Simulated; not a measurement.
# Se2, PBE: a self-consistent calculation at fixed positions

Program: an electronic-structure code (development build), plane waves with its own PAW datasets. The cell is a known structure type with other elements put in, then strained and with its atoms displaced. It was generated, and needn't be a real material.

## Input

Lengths are in Å, energies in eV and positions fractional. Keys for the starting density, mixing and convergence are left out.

```yaml
crystal:
  lattice:
    - [1.899563, 3.128459, -0.099562]
    - [-1.971249, 3.169847, 0.025431]
    - [-0.202796, -0.069441, 6.000738]
  atoms:
    - { symbol: Se, position: [0.340515, 0.362219, 0.241561] }
    - { symbol: Se, position: [0.64015, 0.701691, 0.743257] }
kpoints:
  mp_grid: { grid: [6, 5, 3], shift: [0.5, 0.5, 0.0] }
magnetization:
  spin_polarized: false
scf:
  occupations: { method: fermi_dirac }
  lower_state_search: "off"
hamiltonian:
  pseudopotentials: { kind: paw }
  xc: pbe
basis:
  ecutwfc: 420
```

## Result

- Free energy: -10935.0801 eV per cell, -5467.5400 eV per atom (its zero depends on the PAW datasets)
- Energy extrapolated to zero smearing: -10935.0093 eV per cell
- Valence electrons: 32
- k-points at the start of the run: 45
- Spin: not polarised

Electrons near each atom are the smooth valence density's integral over a sphere (radii in Å: Se 1.40). The spheres may overlap, only waves up to 11 Å⁻¹ are summed, and the values aren't ionic charges.

| Atom | Electrons |
|---|---|
| Se 1 | 14.41 |
| Se 2 | 14.41 |

Long-wave Fourier components of the smooth valence density, as its integral over the cell times exp(-iG·r), in electrons:

| h k l | d, Å | Re | Im |
|---|---|---|---|
| 0 0 1 | 5.990 | 0.15 | 0.01 |
| 0 1 0 | 3.328 | -10.8 | 2.20 |
| 1 0 0 | 3.259 | -13.2 | -0.81 |
| 1 1 0 | 3.148 | -9.26 | 1.30 |
| 0 0 2 | 2.995 | -21.3 | -2.04 |
| 0 1 1 | 2.965 | -18.5 | 2.85 |
| 1 0 -1 | 2.949 | 17.1 | 0.22 |
| 0 1 -1 | 2.856 | 17.6 | -4.46 |
| 1 1 -1 | 2.815 | -18.4 | 3.49 |
| 1 0 1 | 2.784 | -16.5 | -1.79 |
| 1 1 1 | 2.759 | 18.3 | -1.69 |
| 1 0 -2 | 2.285 | 10.4 | -0.36 |
| 0 1 2 | 2.277 | 8.23 | -0.87 |
| 1 1 -2 | 2.197 | 6.84 | -1.64 |

This state isn't known to be the ground state.
